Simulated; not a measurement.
# Se4Si2, PBEsol: a self-consistent calculation at fixed positions

Program: an electronic-structure code (development build), plane waves with its own PAW datasets. The cell is a known structure type with other elements put in, then strained and with its atoms displaced. It was generated, and needn't be a real material.

## Input

Lengths are in Å, energies in eV and positions fractional. Keys for the starting density, mixing and convergence are left out.

```yaml
crystal:
  lattice:
    - [0.067375, -0.012894, 5.658151]
    - [4.806778, -2.849606, 2.893453]
    - [4.826767, 2.99948, -2.777621]
  atoms:
    - { symbol: Se, position: [0.204492, 0.916223, 0.321972] }
    - { symbol: Se, position: [0.788802, 0.089274, 0.66773] }
    - { symbol: Se, position: [0.292572, 0.325527, 0.911396] }
    - { symbol: Se, position: [0.705926, 0.678589, 0.095118] }
    - { symbol: Si, position: [0.248208, 0.995317, 0.999664] }
    - { symbol: Si, position: [0.755962, 0.991587, 0.009473] }
kpoints:
  mp_grid: { grid: [5, 4, 4], shift: [0.5, 0.5, 0.5] }
magnetization:
  spin_polarized: false
scf:
  occupations: { method: fermi_dirac }
  lower_state_search: "off"
hamiltonian:
  pseudopotentials: { kind: paw }
  xc: pbesol
basis:
  ecutwfc: 420
```

## Result

- Free energy: -22941.4181 eV per cell, -3823.5697 eV per atom (its zero depends on the PAW datasets)
- Energy extrapolated to zero smearing: -22941.4181 eV per cell
- Valence electrons: 72
- k-points at the start of the run: 40
- Spin: not polarised

Electrons near each atom are the smooth valence density's integral over a sphere (radii in Å: Se 1.40, Si 1.40). The spheres may overlap, only waves up to 11 Å⁻¹ are summed, and the values aren't ionic charges.

| Atom | Electrons |
|---|---|
| Se 1 | 15.29 |
| Se 2 | 15.21 |
| Se 3 | 15.30 |
| Se 4 | 15.40 |
| Si 5 | 4.27 |
| Si 6 | 4.23 |

Long-wave Fourier components of the smooth valence density, as its integral over the cell times exp(-iG·r), in electrons:

| h k l | d, Å | Re | Im |
|---|---|---|---|
| 0 0 1 | 5.059 | 15.1 | -1.00 |
| 1 1 0 | 4.929 | -0.48 | 0.26 |
| 0 1 0 | 4.923 | 15.9 | -0.07 |
| 1 0 -1 | 4.827 | -0.55 | -0.75 |
| 0 1 1 | 4.814 | 9.50 | -0.04 |
| 1 1 -1 | 4.072 | 0.37 | -0.29 |
| 1 0 0 | 4.051 | -0.10 | 0.11 |
| 1 1 1 | 3.160 | -43.5 | -0.14 |
| 1 0 -2 | 3.115 | -43.2 | -0.09 |
| 1 2 0 | 3.103 | 42.4 | -0.73 |
| 1 -1 -1 | 3.042 | 41.8 | 0.90 |
| 0 1 -1 | 2.917 | -34.5 | 0.90 |
| 0 1 2 | 2.849 | -4.11 | -1.66 |
| 2 1 -1 | 2.828 | 40.6 | 0.12 |

This state isn't known to be the ground state.
